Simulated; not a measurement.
# F6Rb2KCr, r2SCAN: a self-consistent calculation at fixed positions

Program: an electronic-structure code (development build), plane waves with its own PAW datasets. The cell is a slab in vacuum. It was generated, and needn't be a real material.

## Input

Lengths are in Å, energies in eV and positions fractional. Keys for the starting density, mixing and convergence are left out.

```yaml
crystal:
  lattice:
    - [6.197472, 0.0, 0.0]
    - [3.236957, 5.456436, 0.0]
    - [0.0, 0.0, 16.033982]
  atoms:
    - { symbol: F, position: [0.337076, 0.311419, 0.134109] }
    - { symbol: F, position: [0.097361, 0.444425, 0.27373] }
    - { symbol: F, position: [0.067571, 0.001067, 0.278759] }
    - { symbol: F, position: [0.34265, 0.935806, 0.129595] }
    - { symbol: F, position: [0.554889, 0.008937, 0.26954] }
    - { symbol: F, position: [0.947039, 0.294249, 0.139488] }
    - { symbol: Rb, position: [0.591525, 0.447281, 0.280379] }
    - { symbol: Rb, position: [0.903324, 0.803035, 0.127194] }
    - { symbol: K, position: [0.503108, 0.587736, 0.039402] }
    - { symbol: Cr, position: [0.202607, 0.163486, 0.21525] }
kpoints:
  mp_grid: { grid: [4, 4, 1], shift: [0.0, 0.5, 0.0] }
magnetization:
  spin_polarized: true
scf:
  occupations: { method: fermi_dirac }
hamiltonian:
  pseudopotentials: { kind: paw }
  xc: r2scan
basis:
  ecutwfc: 500
```

## Result

- Free energy: -16350.0480 eV per cell, -1635.0048 eV per atom (its zero depends on the PAW datasets)
- Energy extrapolated to zero smearing: -16350.0370 eV per cell
- Valence electrons: 83
- k-points at the start of the run: 8
- Spin: collinear
- Total spin moment of the cell: about 3.0 μB

Electrons near each atom are the smooth valence density's integral over a sphere (radii in Å: F 0.96, Rb 1.40, K 1.40, Cr 1.40). The spheres may overlap, only waves up to 11 Å⁻¹ are summed, and the values aren't ionic charges. The spin moments are the program's own, from other spheres that don't overlap.

| Atom | Electrons | Spin moment, μB |
|---|---|---|
| F 1 | 6.72 | 0.00 |
| F 2 | 6.76 | 0.04 |
| F 3 | 6.72 | 0.03 |
| F 4 | 6.78 | 0.02 |
| F 5 | 6.70 | 0.01 |
| F 6 | 6.77 | 0.02 |
| Rb 7 | 7.44 | 0.00 |
| Rb 8 | 7.44 | 0.00 |
| K 9 | 7.82 | 0.00 |
| Cr 10 | 14.44 | 2.27 |

Long-wave Fourier components of the smooth valence density, as its integral over the cell times exp(-iG·r), in electrons:

| h k l | d, Å | Re | Im |
|---|---|---|---|
| 0 0 1 | 16.034 | 26.3 | -66.9 |
| 0 0 2 | 8.017 | -34.5 | -28.6 |
| 0 1 0 | 5.456 | 4.88 | -15.0 |
| 1 1 0 | 5.447 | -8.65 | -14.0 |
| 0 0 3 | 5.345 | -10.9 | 11.9 |
| 1 0 0 | 5.330 | 0.67 | -17.1 |
| 0 1 1 | 5.165 | -18.3 | -8.02 |
| 0 1 -1 | 5.165 | 15.1 | 8.01 |
| 1 1 1 | 5.158 | -11.7 | 5.08 |
| 1 1 -1 | 5.158 | 9.63 | -17.3 |
| 1 0 1 | 5.058 | -18.6 | -10.5 |
| 1 0 -1 | 5.058 | 12.2 | -1.07 |
| 0 1 2 | 4.511 | -15.8 | 13.9 |
| 0 1 -2 | 4.511 | -6.37 | 20.9 |

This state isn't known to be the ground state.
